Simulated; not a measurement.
# BeZnC3, PBE: a self-consistent calculation at fixed positions

Program: an electronic-structure code (development build), plane waves with its own PAW datasets. The cell is a known structure type with other elements put in, at an estimated volume. It was generated, and needn't be a real material.

## Input

Lengths are in Å, energies in eV and positions fractional. Keys for the starting density, mixing and convergence are left out.

```yaml
crystal:
  lattice:
    - [3.253574, 0.0, 0.0]
    - [0.0, 3.253574, 0.0]
    - [0.0, 0.0, 3.253574]
  atoms:
    - { symbol: Be, position: [0.0, 0.0, 0.0] }
    - { symbol: Zn, position: [0.5, 0.5, 0.5] }
    - { symbol: C, position: [0.5, 0.5, 0.0] }
    - { symbol: C, position: [0.0, 0.5, 0.5] }
    - { symbol: C, position: [0.5, 0.0, 0.5] }
kpoints:
  mp_grid: { grid: [6, 6, 6], shift: [0.5, 0.5, 0.5] }
magnetization:
  spin_polarized: false
scf:
  occupations: { method: cold, width: 0.1167 }
  lower_state_search: "off"
hamiltonian:
  pseudopotentials: { kind: paw }
  xc: pbe
basis:
  ecutwfc: 420
```

## Result

- Free energy: -4140.2965 eV per cell, -828.0593 eV per atom (its zero depends on the PAW datasets)
- Energy extrapolated to zero smearing: -4140.2938 eV per cell
- Valence electrons: 26
- k-points at the start of the run: 10
- Spin: not polarised

Electrons near each atom are the smooth valence density's integral over a sphere (radii in Å: Be 1.31, Zn 1.40, C 1.06). The spheres may overlap, only waves up to 11 Å⁻¹ are summed, and the values aren't ionic charges.

| Atom | Electrons |
|---|---|
| Be 1 | 1.89 |
| Zn 2 | 16.16 |
| C 3 | 4.26 |
| C 4 | 4.26 |
| C 5 | 4.26 |

Long-wave Fourier components of the smooth valence density, as its integral over the cell times exp(-iG·r), in electrons:

| h k l | d, Å | Re | Im |
|---|---|---|---|
| 0 0 1 | 3.254 | -10.6 | 0.00 |
| 0 1 0 | 3.254 | -10.6 | 0.00 |
| 1 0 0 | 3.254 | -10.6 | 0.00 |
| 0 1 1 | 2.301 | 5.45 | 0.00 |
| 0 1 -1 | 2.301 | 5.45 | 0.00 |
| 1 0 1 | 2.301 | 5.45 | 0.00 |
| 1 0 -1 | 2.301 | 5.45 | 0.00 |
| 1 1 0 | 2.301 | 5.45 | 0.00 |
| 1 -1 0 | 2.301 | 5.45 | 0.00 |
| 1 1 1 | 1.879 | -2.80 | 0.00 |
| 1 1 -1 | 1.879 | -2.80 | 0.00 |
| 1 -1 1 | 1.879 | -2.80 | 0.00 |
| 1 -1 -1 | 1.879 | -2.80 | 0.00 |
| 0 0 2 | 1.627 | 7.10 | 0.00 |

This state isn't known to be the ground state.
